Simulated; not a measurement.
# B2NO2CH5, PBE: a self-consistent calculation at fixed positions

Program: an electronic-structure code (development build), plane waves with its own PAW datasets. The system is an isolated atom, molecule or cluster in a periodic box.

## Input

Lengths are in Å, energies in eV and positions fractional. Keys for the starting density, mixing and convergence are left out.

```yaml
crystal:
  lattice:
    - [14.155663, 0.0, 0.0]
    - [0.0, 12.47718, 0.0]
    - [0.0, 0.0, 12.279354]
  atoms:
    - { symbol: B, position: [0.458504721, 0.51913178, 0.591122127] }
    - { symbol: "N", position: [0.381025285, 0.470490924, 0.63155365] }
    - { symbol: B, position: [0.556666568, 0.573924553, 0.544978505] }
    - { symbol: O, position: [0.597118491, 0.54663559, 0.433727979] }
    - { symbol: C, position: [0.636418268, 0.442490548, 0.441789298] }
    - { symbol: O, position: [0.563161889, 0.362468624, 0.449503589] }
    - { symbol: H, position: [0.319489527, 0.514041805, 0.631691842] }
    - { symbol: H, position: [0.597697175, 0.637531376, 0.59694668] }
    - { symbol: H, position: [0.674657281, 0.423918066, 0.368308158] }
    - { symbol: H, position: [0.680510473, 0.43535306, 0.509730225] }
    - { symbol: H, position: [0.524461888, 0.373160635, 0.38224151] }
kpoints:
  mp_grid: { grid: [1, 1, 1], shift: [0.0, 0.0, 0.0] }
magnetization:
  spin_polarized: false
scf:
  occupations: { method: fermi_dirac }
  lower_state_search: "off"
hamiltonian:
  pseudopotentials: { kind: paw }
  xc: pbe
basis:
  ecutwfc: 420
```

## Result

- Free energy: -2158.6627 eV per cell, -196.2421 eV per atom (its zero depends on the PAW datasets)
- Energy extrapolated to zero smearing: -2158.6626 eV per cell
- Valence electrons: 32
- k-points at the start of the run: 1
- Spin: not polarised

Electrons near each atom are the smooth valence density's integral over a sphere (radii in Å: B 1.15, N 1.02, O 0.95, C 1.06, H 0.66). The spheres may overlap, only waves up to 11 Å⁻¹ are summed, and the values aren't ionic charges.

| Atom | Electrons |
|---|---|
| B 1 | 3.53 |
| N 2 | 5.16 |
| B 3 | 3.39 |
| O 4 | 5.87 |
| C 5 | 4.95 |
| O 6 | 5.91 |
| H 7 | 0.91 |
| H 8 | 0.81 |
| H 9 | 0.91 |
| H 10 | 0.95 |
| H 11 | 0.97 |

Long-wave Fourier components of the smooth valence density, as its integral over the cell times exp(-iG·r), in electrons:

| h k l | d, Å | Re | Im |
|---|---|---|---|
| 1 0 0 | 14.156 | -25.0 | 7.05 |
| 0 1 0 | 12.477 | -27.2 | -4.21 |
| 0 0 1 | 12.279 | -26.8 | 0.36 |
| 1 1 0 | 9.360 | 22.2 | -2.06 |
| 1 -1 0 | 9.360 | 19.9 | -8.51 |
| 1 0 1 | 9.276 | 27.8 | -7.50 |
| 1 0 -1 | 9.276 | 14.5 | -7.14 |
| 0 1 1 | 8.752 | 20.5 | 2.67 |
| 0 1 -1 | 8.752 | 24.7 | 4.67 |
| 1 1 1 | 7.444 | -23.1 | 2.07 |
| 1 1 -1 | 7.444 | -14.5 | 3.65 |
| 1 -1 1 | 7.444 | -24.3 | 10.8 |
| 1 -1 -1 | 7.444 | -8.52 | 6.31 |
| 2 0 0 | 7.078 | 9.43 | -10.5 |

This state isn't known to be the ground state.
